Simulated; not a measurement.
# Cu2Y2Ge2, a composed functional: a self-consistent calculation at fixed positions

Program: an electronic-structure code (development build), plane waves with its own PAW datasets. The cell is a known structure type with other elements put in, then strained and with its atoms displaced. It was generated, and needn't be a real material.

## Input

Lengths are in Å, energies in eV and positions fractional. Keys for the starting density, mixing and convergence are left out.

```yaml
crystal:
  lattice:
    - [2.178783, 3.774167, -0.000148]
    - [-2.178288, 3.773882, 0.001918]
    - [-0.00345, 0.001707, 7.27971]
  atoms:
    - { symbol: Cu, position: [0.310722, 0.360539, 0.686012] }
    - { symbol: Cu, position: [0.654489, 0.669565, 0.242758] }
    - { symbol: "Y", position: [0.042515, 0.942832, 0.979103] }
    - { symbol: "Y", position: [0.982532, 0.060491, 0.529855] }
    - { symbol: Ge, position: [0.364047, 0.332053, 0.242971] }
    - { symbol: Ge, position: [0.671865, 0.653087, 0.777389] }
kpoints:
  mp_grid: { grid: [3, 3, 2], shift: [0, 0, 0] }
magnetization:
  spin_polarized: false
scf:
  occupations: { method: fermi_dirac }
hamiltonian:
  pseudopotentials: { kind: paw }
  xc:
    exchange: hjs_pbesol
    correlation: pbesol
    exx: { coeff: 0.202, omega: 0.219 }
basis:
  ecutwfc: 420
```

## Result

The hybrid ran on the mesh above. Its free energy and density were then corrected to a 5×5×3 mesh, by adding the change that a PBEsol run showed between the two meshes.

- Free energy: -29341.8791 eV per cell, -4890.3132 eV per atom (its zero depends on the PAW datasets)
- Valence electrons: 88
- k-points at the start of the run: 10
- Spin: not polarised

Electrons near each atom are the smooth valence density's integral over a sphere (radii in Å: Cu 1.40, Y 1.40, Ge 1.40). The spheres may overlap, only waves up to 11 Å⁻¹ are summed, and the values aren't ionic charges.

| Atom | Electrons |
|---|---|
| Cu 1 | 18.71 |
| Cu 2 | 18.60 |
| Y 3 | 8.83 |
| Y 4 | 8.86 |
| Ge 5 | 13.01 |
| Ge 6 | 13.15 |

Long-wave Fourier components of the smooth valence density, as the integral over the cell of the density times exp(-iG·r), in electrons:

| h k l | d, Å | Re | Im |
|---|---|---|---|
| 0 0 1 | 7.280 | -3.37 | 1.36 |
| 1 1 0 | 3.774 | -10.5 | -0.84 |
| 1 0 0 | 3.774 | -14.5 | -1.24 |
| 0 1 0 | 3.773 | -17.4 | 1.06 |
| 0 0 2 | 3.640 | -35.4 | -10.8 |
| 0 1 1 | 3.352 | 9.39 | 9.90 |
| 1 1 1 | 3.351 | -5.23 | -4.20 |
| 1 0 -1 | 3.351 | -8.46 | -2.00 |
| 1 1 -1 | 3.350 | 8.84 | -5.78 |
| 1 0 1 | 3.349 | 9.60 | 12.4 |
| 0 1 -1 | 3.349 | -4.68 | 11.1 |
| 0 1 2 | 2.621 | 18.9 | 1.36 |
| 1 0 -2 | 2.621 | 40.0 | -6.70 |
| 1 1 2 | 2.620 | 35.8 | 5.93 |

This state isn't known to be the ground state.
